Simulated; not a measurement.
# PbMnO3, PBE +U with spin-orbit coupling: a self-consistent calculation at fixed positions

Program: an electronic-structure code (development build), plane waves with its own PAW datasets. The cell is a known structure type with other elements put in, at an estimated volume. It was generated, and needn't be a real material.

## Input

Lengths are in Å, energies in eV and positions fractional. Keys for the starting density, mixing and convergence are left out.

```yaml
crystal:
  lattice:
    - [3.918438, 0.0, 0.0]
    - [0.0, 3.918438, 0.0]
    - [0.0, 0.0, 4.099715]
  atoms:
    - { symbol: Pb, position: [0.0, 0.0, 0.0] }
    - { symbol: Mn, position: [0.5, 0.5, 0.5325], spin: 4.5, spin_axis: [-0.95688, -0.2116, 0.19902] }
    - { symbol: O, position: [0.5, 0.5, 0.096] }
    - { symbol: O, position: [0.5, 0.0, 0.596] }
    - { symbol: O, position: [0.0, 0.5, 0.596] }
kpoints:
  mp_grid: { grid: [5, 5, 5], shift: [0.5, 0.5, 0.0] }
magnetization:
  noncollinear: true
  spin_orbit: true
scf:
  occupations: { method: fermi_dirac, width: 0.1464 }
hamiltonian:
  pseudopotentials: { kind: paw_fr }
  xc: pbe
  hubbard:
    sites: [{ species: Mn, l: d, u_eff: 5.61 }]
    projectors: all-electron-ortho-atomic
basis:
  ecutwfc: 420
```

## Result

- Free energy: -17542.0793 eV per cell, -3508.4159 eV per atom (its zero depends on the PAW datasets)
- Energy extrapolated to zero smearing: -17542.0074 eV per cell
- Valence electrons: 47
- k-points at the start of the run: 125
- Spin: spinor wavefunctions
- Total spin moment of the cell: about (-3.0, -0.7, 0.3) μB

Electrons near each atom are the smooth valence density's integral over a sphere (radii in Å: Pb 1.40, Mn 1.40, O 0.95). The spheres may overlap, only waves up to 11 Å⁻¹ are summed, and the values aren't ionic charges. The spin moments are the program's own, under a smooth weight round each atom that overlaps its neighbours', so an atom can show some of a neighbour's spin and they needn't add up to the total.

| Atom | Electrons | Spin moment (x, y, z), μB |
|---|---|---|
| Pb 1 | 11.80 | 0.02, 0.00, 0.00 |
| Mn 2 | 15.17 | -3.30, -0.73, 0.29 |
| O 3 | 5.62 | -0.08, -0.02, 0.01 |
| O 4 | 5.63 | -0.08, -0.02, 0.01 |
| O 5 | 5.63 | -0.08, -0.02, 0.01 |

Eigenvalues of the Hubbard occupation matrices (spin and orbital together):

- Mn 2 3d: 0.07 0.09 0.09 0.19 0.20 0.71 0.72 0.98 0.98 0.99

Long-wave Fourier components of the smooth valence density, as the integral over the cell of the density times exp(-iG·r), in electrons:

| h k l | d, Å | Re | Im |
|---|---|---|---|
| 0 0 1 | 4.100 | -6.26 | 5.28 |
| 0 1 0 | 3.918 | -7.38 | 0.00 |
| 1 0 0 | 3.918 | -7.38 | 0.00 |
| 0 1 1 | 2.833 | 13.1 | 0.46 |
| 0 1 -1 | 2.833 | 13.1 | -0.46 |
| 1 0 1 | 2.833 | 13.1 | 0.46 |
| 1 0 -1 | 2.833 | 13.1 | -0.46 |
| 1 1 0 | 2.771 | 12.3 | 0.00 |
| 1 -1 0 | 2.771 | 12.3 | 0.00 |
| 1 1 1 | 2.296 | 5.88 | -4.41 |
| 1 1 -1 | 2.296 | 5.88 | 4.41 |
| 1 -1 1 | 2.296 | 5.88 | -4.41 |
| 1 -1 -1 | 2.296 | 5.88 | 4.41 |
| 0 0 2 | 2.050 | 14.8 | -11.8 |

This state isn't known to be the ground state.
